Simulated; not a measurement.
# Se8Br5Tl, BLYP: a self-consistent calculation at fixed positions

Program: an electronic-structure code (development build), plane waves with its own PAW datasets. The cell is a known structure type with other elements put in, then strained and with its atoms displaced. It was generated, and needn't be a real material.

## Input

Lengths are in Å, energies in eV and positions fractional. Keys for the starting density, mixing and convergence are left out.

```yaml
crystal:
  lattice:
    - [0.000983, 3.8518, 0.002426]
    - [10.02851, -1.923343, 0.001941]
    - [2.431042, -0.005217, -9.272715]
  atoms:
    - { symbol: Se, position: [0.967431, 0.85318, 0.651342] }
    - { symbol: Se, position: [0.121896, 0.147675, 0.334508] }
    - { symbol: Br, position: [0.794498, 0.607988, 0.828199] }
    - { symbol: Br, position: [0.197461, 0.405089, 0.168323] }
    - { symbol: Se, position: [0.652789, 0.326184, 0.018683] }
    - { symbol: Se, position: [0.367785, 0.670199, 0.997519] }
    - { symbol: Br, position: [0.193032, 0.312926, 0.527404] }
    - { symbol: Br, position: [0.836565, 0.670843, 0.464631] }
    - { symbol: Se, position: [0.579777, 0.16235, 0.683737] }
    - { symbol: Se, position: [0.417508, 0.824104, 0.319329] }
    - { symbol: Se, position: [0.259685, 0.52299, 0.657283] }
    - { symbol: Se, position: [0.730909, 0.477121, 0.34698] }
    - { symbol: Br, position: [0.510209, 0.994269, 0.495657] }
    - { symbol: Tl, position: [0.002616, 0.97322, 0.999113] }
kpoints:
  mp_grid: { grid: [5, 2, 2], shift: [0.0, 0.0, 0.0] }
magnetization:
  spin_polarized: false
scf:
  occupations: { method: fermi_dirac }
  lower_state_search: "off"
hamiltonian:
  pseudopotentials: { kind: paw }
  xc: blyp
basis:
  ecutwfc: 420
```

## Result

- Free energy: -69274.2116 eV per cell, -4948.1580 eV per atom (its zero depends on the PAW datasets)
- Energy extrapolated to zero smearing: -69274.0227 eV per cell
- Valence electrons: 176
- k-points at the start of the run: 12
- Spin: not polarised

Electrons near each atom are the smooth valence density's integral over a sphere (radii in Å: Se 1.40, Br 1.40, Tl 1.40). The spheres may overlap, only waves up to 11 Å⁻¹ are summed, and the values aren't ionic charges.

| Atom | Electrons |
|---|---|
| Se 1 | 14.91 |
| Se 2 | 14.87 |
| Br 3 | 6.04 |
| Br 4 | 6.07 |
| Se 5 | 14.78 |
| Se 6 | 14.82 |
| Br 7 | 6.07 |
| Br 8 | 6.11 |
| Se 9 | 14.81 |
| Se 10 | 14.86 |
| Se 11 | 14.82 |
| Se 12 | 14.90 |
| Br 13 | 6.10 |
| Tl 14 | 11.12 |

Long-wave Fourier components of the smooth valence density, as its integral over the cell times exp(-iG·r), in electrons:

| h k l | d, Å | Re | Im |
|---|---|---|---|
| 0 1 0 | 9.702 | -8.87 | 2.80 |
| 0 0 1 | 9.274 | -16.4 | -2.27 |
| 0 1 1 | 7.756 | -13.1 | 2.26 |
| 0 1 -1 | 5.989 | -1.86 | -0.69 |
| 0 2 0 | 4.851 | -0.04 | 1.19 |
| 0 2 1 | 4.830 | 5.52 | 4.53 |
| 0 1 2 | 4.669 | -8.96 | 3.02 |
| 0 0 2 | 4.637 | 5.84 | -2.39 |
| 0 2 -1 | 3.911 | -19.7 | -0.28 |
| 0 2 2 | 3.878 | 5.70 | 5.65 |
| 0 1 -2 | 3.824 | 0.48 | 2.73 |
| 1 0 0 | 3.779 | -7.90 | -5.44 |
| 1 -1 0 | 3.777 | 1.19 | -6.40 |
| 1 -1 -1 | 3.562 | -6.45 | 5.87 |

This state isn't known to be the ground state.
